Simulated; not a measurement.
# Se6Lu2Ba2Pd2, a composed functional: a self-consistent calculation at fixed positions

Program: an electronic-structure code (development build), plane waves with its own PAW datasets. The cell is a known structure type with other elements put in, then strained and with its atoms displaced. It was generated, and needn't be a real material.

## Input

Lengths are in Å, energies in eV and positions fractional. Keys for the starting density, mixing and convergence are left out.

```yaml
crystal:
  lattice:
    - [4.082312, 0.013095, 0.022245]
    - [2.019337, -6.93838, 0.192808]
    - [-0.056283, 0.275895, -10.395155]
  atoms:
    - { symbol: Se, position: [0.383208, 0.275848, 0.936794] }
    - { symbol: Se, position: [0.644618, 0.735412, 0.432479] }
    - { symbol: Se, position: [0.646399, 0.711009, 0.049417] }
    - { symbol: Se, position: [0.392893, 0.277208, 0.544127] }
    - { symbol: Lu, position: [0.92501, 0.007809, 0.994515] }
    - { symbol: Lu, position: [0.972366, 0.99734, 0.494279] }
    - { symbol: Ba, position: [0.760385, 0.467443, 0.748299] }
    - { symbol: Ba, position: [0.248647, 0.50262, 0.247691] }
    - { symbol: Se, position: [0.063305, 0.804719, 0.74591] }
    - { symbol: Se, position: [0.892402, 0.183715, 0.259949] }
    - { symbol: Pd, position: [0.49228, 0.053684, 0.742781] }
    - { symbol: Pd, position: [0.589393, 0.929756, 0.249279] }
kpoints:
  mp_grid: { grid: [5, 3, 2], shift: [0.0, 0.0, 0.0] }
magnetization:
  spin_polarized: false
scf:
  occupations: { method: fermi_dirac }
  lower_state_search: "off"
hamiltonian:
  pseudopotentials: { kind: paw }
  xc: { exchange: r2scan, correlation: pbe }
basis:
  ecutwfc: 500
```

## Result

- Free energy: -88266.6747 eV per cell, -7355.5562 eV per atom (its zero depends on the PAW datasets)
- Energy extrapolated to zero smearing: -88266.5391 eV per cell
- Valence electrons: 202
- k-points at the start of the run: 16
- Spin: not polarised

Electrons near each atom are the smooth valence density's integral over a sphere (radii in Å: Se 1.40, Lu 1.40, Ba 1.40, Pd 1.40). The spheres may overlap, only waves up to 11 Å⁻¹ are summed, and the values aren't ionic charges.

| Atom | Electrons |
|---|---|
| Se 1 | 15.27 |
| Se 2 | 15.28 |
| Se 3 | 15.15 |
| Se 4 | 15.17 |
| Lu 5 | 22.78 |
| Lu 6 | 22.83 |
| Ba 7 | 7.42 |
| Ba 8 | 7.42 |
| Se 9 | 15.17 |
| Se 10 | 15.24 |
| Pd 11 | 17.32 |
| Pd 12 | 17.41 |

Long-wave Fourier components of the smooth valence density, as its integral over the cell times exp(-iG·r), in electrons:

| h k l | d, Å | Re | Im |
|---|---|---|---|
| 0 0 1 | 10.384 | -2.02 | -0.91 |
| 0 1 0 | 6.938 | 61.6 | -0.30 |
| 0 1 -1 | 5.914 | -9.70 | 0.31 |
| 0 1 1 | 5.633 | 3.45 | -0.07 |
| 0 0 2 | 5.192 | 13.3 | 7.13 |
| 0 1 -2 | 4.266 | 6.45 | -5.33 |
| 0 1 2 | 4.056 | 9.58 | 0.30 |
| 1 0 0 | 3.923 | -1.78 | 25.7 |
| 1 1 0 | 3.909 | 0.41 | 24.2 |
| 1 1 -1 | 3.689 | 19.8 | 1.72 |
| 1 0 1 | 3.675 | 21.4 | 4.25 |
| 1 0 -1 | 3.665 | -24.4 | 6.10 |
| 1 1 1 | 3.628 | -22.4 | 2.21 |
| 0 2 0 | 3.469 | 1.31 | 1.05 |

This state isn't known to be the ground state.
